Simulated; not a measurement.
# Se4Lu2Rb2Pt2S4, r2SCAN: a self-consistent calculation at fixed positions

Program: an electronic-structure code (development build), plane waves with its own PAW datasets. The cell is a stack of two films. It was generated, and needn't be a real material.

## Input

Lengths are in Å, energies in eV and positions fractional. Keys for the starting density, mixing and convergence are left out.

```yaml
crystal:
  lattice:
    - [3.726021, 0.003149, -0.001587]
    - [-1.860283, 3.211891, 0.013376]
    - [-0.011289, 0.103383, 26.579988]
  atoms:
    - { symbol: Se, position: [0.065368, 0.421621, 0.185714] }
    - { symbol: Se, position: [0.753327, 0.817913, 0.517984] }
    - { symbol: Se, position: [0.722744, 0.772693, 0.056912] }
    - { symbol: Se, position: [0.3702, 0.095347, 0.385559] }
    - { symbol: Lu, position: [0.43647, 0.109923, 0.115694] }
    - { symbol: Lu, position: [0.038714, 0.44315, 0.452169] }
    - { symbol: Rb, position: [0.718958, 0.780329, 0.28076] }
    - { symbol: Rb, position: [0.371143, 0.145965, 0.626529] }
    - { symbol: Pt, position: [0.170881, 0.670407, 0.770877] }
    - { symbol: Pt, position: [0.138692, 0.613839, 0.910169] }
    - { symbol: S, position: [0.528156, 0.314931, 0.797078] }
    - { symbol: S, position: [0.554272, 0.348597, 0.947113] }
    - { symbol: S, position: [0.853155, 0.016869, 0.713486] }
    - { symbol: S, position: [0.889791, 0.984049, 0.875426] }
kpoints:
  mp_grid: { grid: [6, 6, 1], shift: [0.5, 0.5, 0.5] }
magnetization:
  spin_polarized: false
scf:
  occupations: { method: gaussian, width: 0.157 }
  lower_state_search: "off"
hamiltonian:
  pseudopotentials: { kind: paw }
  xc: r2scan
basis:
  ecutwfc: 500
```

## Result

- Free energy: -86664.9990 eV per cell, -6190.3571 eV per atom (its zero depends on the PAW datasets)
- Energy extrapolated to zero smearing: -86664.9685 eV per cell
- Valence electrons: 192
- k-points at the start of the run: 18
- Spin: not polarised

Electrons near each atom are the smooth valence density's integral over a sphere (radii in Å: Se 1.40, Lu 1.40, Rb 1.40, Pt 1.40, S 1.32). The spheres may overlap, only waves up to 11 Å⁻¹ are summed, and the values aren't ionic charges.

| Atom | Electrons |
|---|---|
| Se 1 | 15.16 |
| Se 2 | 15.21 |
| Se 3 | 15.22 |
| Se 4 | 15.19 |
| Lu 5 | 22.99 |
| Lu 6 | 22.90 |
| Rb 7 | 7.48 |
| Rb 8 | 7.50 |
| Pt 9 | 17.30 |
| Pt 10 | 17.58 |
| S 11 | 5.78 |
| S 12 | 5.60 |
| S 13 | 5.31 |
| S 14 | 5.68 |

Long-wave Fourier components of the smooth valence density, as its integral over the cell times exp(-iG·r), in electrons:

| h k l | d, Å | Re | Im |
|---|---|---|---|
| 0 0 1 | 26.579 | 7.94 | -10.3 |
| 0 0 2 | 13.290 | 18.5 | 4.97 |
| 0 0 3 | 8.860 | -41.1 | -39.6 |
| 0 0 4 | 6.645 | -10.6 | 17.3 |
| 0 0 5 | 5.316 | -19.5 | 6.46 |
| 0 0 6 | 4.430 | -30.7 | 15.6 |
| 0 0 7 | 3.797 | -27.2 | -14.5 |
| 0 0 8 | 3.322 | 2.82 | -23.3 |
| 1 0 0 | 3.226 | 9.08 | -13.5 |
| 1 -1 0 | 3.221 | -23.1 | -2.41 |
| 0 1 0 | 3.213 | -4.76 | 5.73 |
| 1 0 1 | 3.204 | -9.65 | 6.81 |
| 1 0 -1 | 3.201 | -17.9 | -12.6 |
| 1 -1 -1 | 3.200 | -1.89 | -7.02 |

This state isn't known to be the ground state.
